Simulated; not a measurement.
# Se8Ga4Cd2, PBE: a self-consistent calculation at fixed positions

Program: an electronic-structure code (development build), plane waves with its own PAW datasets. The cell is strained, with displaced atoms. It was generated, and needn't be a real material.

## Input

Lengths are in Å, energies in eV and positions fractional. Keys for the starting density, mixing and convergence are left out.

```yaml
crystal:
  lattice:
    - [-2.902694, 2.92887, 5.666136]
    - [5.912917, 0.126548, -0.010179]
    - [3.15579, 8.809843, -5.543108]
  atoms:
    - { symbol: Se, position: [0.3432, 0.379518, 0.070113] }
    - { symbol: Se, position: [0.852782, 0.397242, 0.567331] }
    - { symbol: Se, position: [0.180507, 0.160804, 0.408928] }
    - { symbol: Se, position: [0.708499, 0.15665, 0.970834] }
    - { symbol: Se, position: [0.046399, 0.88237, 0.798681] }
    - { symbol: Se, position: [0.529442, 0.848542, 0.303385] }
    - { symbol: Se, position: [0.361483, 0.557543, 0.707661] }
    - { symbol: Se, position: [0.959468, 0.63389, 0.177734] }
    - { symbol: Ga, position: [0.111698, 0.216079, 0.655023] }
    - { symbol: Ga, position: [0.615408, 0.254245, 0.119393] }
    - { symbol: Ga, position: [0.255042, 0.51223, 0.24446] }
    - { symbol: Ga, position: [0.743534, 0.458678, 0.765146] }
    - { symbol: Cd, position: [0.002136, 0.968577, 0.998099] }
    - { symbol: Cd, position: [0.512741, 0.011806, 0.501011] }
kpoints:
  mp_grid: { grid: [3, 4, 2], shift: [0.0, 0.5, 0.0] }
magnetization:
  spin_polarized: false
scf:
  occupations: { method: fermi_dirac }
  lower_state_search: "off"
hamiltonian:
  pseudopotentials: { kind: paw }
  xc: pbe
basis:
  ecutwfc: 420
```

## Result

- Free energy: -75397.9338 eV per cell, -5385.5667 eV per atom (its zero depends on the PAW datasets)
- Energy extrapolated to zero smearing: -75397.9325 eV per cell
- Valence electrons: 220
- k-points at the start of the run: 12
- Spin: not polarised

Electrons near each atom are the smooth valence density's integral over a sphere (radii in Å: Se 1.40, Ga 1.40, Cd 1.40). The spheres may overlap, only waves up to 11 Å⁻¹ are summed, and the values aren't ionic charges.

| Atom | Electrons |
|---|---|
| Se 1 | 15.13 |
| Se 2 | 14.97 |
| Se 3 | 15.04 |
| Se 4 | 15.28 |
| Se 5 | 15.38 |
| Se 6 | 15.12 |
| Se 7 | 15.04 |
| Se 8 | 15.24 |
| Ga 9 | 12.63 |
| Ga 10 | 12.39 |
| Ga 11 | 12.36 |
| Ga 12 | 11.82 |
| Cd 13 | 18.96 |
| Cd 14 | 18.64 |

Long-wave Fourier components of the smooth valence density, as its integral over the cell times exp(-iG·r), in electrons:

| h k l | d, Å | Re | Im |
|---|---|---|---|
| 0 0 1 | 10.315 | 8.04 | -2.62 |
| 1 0 0 | 6.383 | 6.80 | -7.36 |
| 1 0 -1 | 5.629 | 27.9 | -6.51 |
| 1 0 1 | 5.246 | 6.64 | 34.4 |
| 1 -1 -1 | 5.241 | 12.2 | -30.6 |
| 0 1 1 | 5.231 | 5.38 | 0.17 |
| 0 1 0 | 5.223 | 4.04 | -27.2 |
| 0 0 2 | 5.157 | 2.87 | -24.6 |
| 1 -1 0 | 5.070 | -1.10 | -1.45 |
| 1 -1 -2 | 4.356 | -5.31 | -16.7 |
| 0 1 2 | 4.255 | 29.7 | 0.29 |
| 0 1 -1 | 4.242 | -7.28 | 4.01 |
| 1 0 -2 | 4.175 | -5.52 | 20.7 |
| 1 -1 1 | 4.076 | 31.6 | -6.58 |

This state isn't known to be the ground state.
